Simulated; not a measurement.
# KSe, r2SCAN: a self-consistent calculation at fixed positions

Program: an electronic-structure code (development build), plane waves with its own PAW datasets. The system is an isolated atom, molecule or cluster in a periodic box.

## Input

Lengths are in Å, energies in eV and positions fractional. Keys for the starting density, mixing and convergence are left out.

```yaml
crystal:
  lattice:
    - [11.970368, 0.0, 0.0]
    - [0.0, 11.428869, 0.0]
    - [0.0, 0.0, 10.750688]
  atoms:
    - { symbol: K, position: [0.635481, 0.442009, 0.029005] }
    - { symbol: Se, position: [0.775895, 0.230593, 0.107041] }
kpoints:
  mp_grid: { grid: [1, 1, 1], shift: [0.0, 0.0, 0.0] }
magnetization:
  spin_polarized: false
scf:
  occupations: { method: fermi_dirac, width: 0.1171 }
  lower_state_search: "off"
hamiltonian:
  pseudopotentials: { kind: paw }
  xc: r2scan
basis:
  ecutwfc: 500
```

## Result

- Free energy: -7019.7057 eV per cell, -3509.8529 eV per atom (its zero depends on the PAW datasets)
- Energy extrapolated to zero smearing: -7019.5552 eV per cell
- Valence electrons: 25
- k-points at the start of the run: 1
- Spin: not polarised

Electrons near each atom are the smooth valence density's integral over a sphere (radii in Å: K 1.40, Se 1.40). The spheres may overlap, only waves up to 11 Å⁻¹ are summed, and the values aren't ionic charges.

| Atom | Electrons |
|---|---|
| K 1 | 7.81 |
| Se 2 | 14.74 |

Long-wave Fourier components of the smooth valence density, as its integral over the cell times exp(-iG·r), in electrons:

| h k l | d, Å | Re | Im |
|---|---|---|---|
| 1 0 0 | 11.970 | -2.65 | 22.0 |
| 0 1 0 | 11.429 | -5.49 | -18.9 |
| 0 0 1 | 10.751 | 20.3 | -11.4 |
| 1 1 0 | 8.266 | 22.4 | -4.24 |
| 1 -1 0 | 8.266 | -12.4 | -2.93 |
| 1 0 1 | 7.998 | 7.57 | 17.0 |
| 1 0 -1 | 7.998 | -13.6 | 18.3 |
| 0 1 1 | 7.831 | -15.6 | -14.6 |
| 0 1 -1 | 7.831 | 4.49 | -14.9 |
| 1 1 1 | 6.553 | 17.1 | -14.4 |
| 1 1 -1 | 6.553 | 19.1 | 6.61 |
| 1 -1 1 | 6.553 | -7.50 | 4.89 |
| 1 -1 -1 | 6.553 | -10.1 | -12.1 |
| 2 0 0 | 5.985 | -14.9 | -2.55 |

This state isn't known to be the ground state.
